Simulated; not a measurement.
# K2SiF6, a composed functional: a self-consistent calculation at fixed positions

Program: an electronic-structure code (development build), plane waves with its own PAW datasets. The cell is strained, with displaced atoms. It was generated, and needn't be a real material.

## Input

Lengths are in Å, energies in eV and positions fractional. Keys for the starting density, mixing and convergence are left out.

```yaml
crystal:
  lattice:
    - [-0.019263, 4.059067, 4.06156]
    - [4.047981, -0.045461, 4.087758]
    - [4.014601, 4.051884, -0.01208]
  atoms:
    - { symbol: K, position: [0.254389, 0.257174, 0.229718] }
    - { symbol: K, position: [0.751857, 0.763258, 0.7479] }
    - { symbol: Si, position: [0.004858, 0.993836, 0.000433] }
    - { symbol: F, position: [0.80981, 0.199037, 0.186234] }
    - { symbol: F, position: [0.199553, 0.799893, 0.185162] }
    - { symbol: F, position: [0.236433, 0.786548, 0.787497] }
    - { symbol: F, position: [0.805543, 0.211021, 0.781913] }
    - { symbol: F, position: [0.207682, 0.193416, 0.792632] }
    - { symbol: F, position: [0.785324, 0.813182, 0.195547] }
kpoints:
  mp_grid: { grid: [2, 2, 2], shift: [0, 0, 0] }
magnetization:
  spin_polarized: false
scf:
  occupations: { method: fermi_dirac }
hamiltonian:
  pseudopotentials: { kind: paw }
  xc:
    exchange: pbe
    correlation: pbe
    exx: { coeff: 0.181, omega: 0.324 }
basis:
  ecutwfc: 420
```

## Result

The hybrid ran on the mesh above. Its free energy and density were then corrected to a 4×4×4 mesh, by adding the change that a PBE run showed between the two meshes.

- Free energy: -8573.2886 eV per cell, -952.5876 eV per atom (its zero depends on the PAW datasets)
- Valence electrons: 64
- k-points at the start of the run: 8
- Spin: not polarised

Electrons near each atom are the smooth valence density's integral over a sphere (radii in Å: K 1.40, Si 1.40, F 0.96). The spheres may overlap, only waves up to 11 Å⁻¹ are summed, and the values aren't ionic charges.

| Atom | Electrons |
|---|---|
| K 1 | 7.81 |
| K 2 | 7.81 |
| Si 3 | 9.85 |
| F 4 | 6.90 |
| F 5 | 6.92 |
| F 6 | 6.83 |
| F 7 | 6.83 |
| F 8 | 6.87 |
| F 9 | 6.86 |

Long-wave Fourier components of the smooth valence density, as its integral over the cell times exp(-iG·r), in electrons:

| h k l | d, Å | Re | Im |
|---|---|---|---|
| 0 1 0 | 4.736 | 14.1 | -0.04 |
| 1 0 0 | 4.696 | 12.1 | -0.50 |
| 0 0 1 | 4.684 | 14.5 | 0.99 |
| 1 1 1 | 4.666 | 14.1 | 0.36 |
| 1 1 0 | 4.080 | 3.82 | -0.82 |
| 1 0 1 | 4.078 | 3.96 | -1.62 |
| 0 1 1 | 4.041 | 3.73 | -0.28 |
| 0 1 -1 | 2.898 | 3.94 | 0.06 |
| 1 -1 0 | 2.889 | 3.09 | 2.48 |
| 1 2 1 | 2.876 | 4.20 | -0.93 |
| 2 1 1 | 2.871 | 3.56 | -2.96 |
| 1 0 -1 | 2.866 | 2.93 | 0.06 |
| 1 1 2 | 2.852 | 4.32 | -0.54 |
| 1 -1 1 | 2.473 | -1.09 | -0.81 |

This state isn't known to be the ground state.
